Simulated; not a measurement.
# Ge2Fe2Dy, PBE: a self-consistent calculation at fixed positions

Program: an electronic-structure code (development build), plane waves with its own PAW datasets. The cell is disordered. It was generated, and needn't be a real material.

## Input

Lengths are in Å, energies in eV and positions fractional. Keys for the starting density, mixing and convergence are left out.

```yaml
crystal:
  lattice:
    - [4.006276, -0.370418, -0.752724]
    - [0.540261, 4.759986, 0.306004]
    - [-0.022822, 0.696583, 4.857288]
  atoms:
    - { symbol: Ge, position: [0.397222, 0.349068, 0.772979] }
    - { symbol: Ge, position: [0.307912, 0.851769, 0.5997] }
    - { symbol: Fe, position: [0.906495, 0.064046, 0.819057] }
    - { symbol: Fe, position: [0.682494, 0.028729, 0.275196] }
    - { symbol: Dy, position: [0.097993, 0.512962, 0.190274] }
kpoints:
  mp_grid: { grid: [5, 4, 4], shift: [0.0, 0.0, 0.5] }
magnetization:
  spin_polarized: false
scf:
  occupations: { method: fermi_dirac }
  lower_state_search: "off"
hamiltonian:
  pseudopotentials: { kind: paw }
  xc: pbe
basis:
  ecutwfc: 420
```

## Result

- Free energy: -28151.6421 eV per cell, -5630.3284 eV per atom (its zero depends on the PAW datasets)
- Energy extrapolated to zero smearing: -28151.1825 eV per cell
- Valence electrons: 80
- k-points at the start of the run: 40
- Spin: not polarised

Electrons near each atom are the smooth valence density's integral over a sphere (radii in Å: Ge 1.40, Fe 1.40, Dy 1.40). The spheres may overlap, only waves up to 11 Å⁻¹ are summed, and the values aren't ionic charges.

| Atom | Electrons |
|---|---|
| Ge 1 | 13.21 |
| Ge 2 | 13.14 |
| Fe 3 | 15.71 |
| Fe 4 | 15.49 |
| Dy 5 | 17.94 |

Long-wave Fourier components of the smooth valence density, as its integral over the cell times exp(-iG·r), in electrons:

| h k l | d, Å | Re | Im |
|---|---|---|---|
| 0 0 1 | 4.702 | 1.69 | 2.48 |
| 0 1 0 | 4.694 | 10.4 | -6.73 |
| 1 0 0 | 4.006 | 5.00 | -6.55 |
| 0 1 1 | 3.736 | -1.45 | -0.41 |
| 1 0 -1 | 3.415 | 1.76 | 11.7 |
| 1 1 0 | 3.127 | 3.85 | 23.4 |
| 0 1 -1 | 3.021 | -13.7 | -16.6 |
| 1 -1 0 | 2.973 | -11.1 | 19.8 |
| 1 -1 -1 | 2.916 | -2.37 | -19.0 |
| 1 0 1 | 2.780 | 18.2 | -0.97 |
| 1 1 -1 | 2.630 | -13.1 | -13.3 |
| 1 1 1 | 2.579 | 8.24 | 31.5 |
| 0 0 2 | 2.351 | -28.3 | -2.19 |
| 0 2 0 | 2.347 | 20.8 | 3.73 |

This state isn't known to be the ground state.
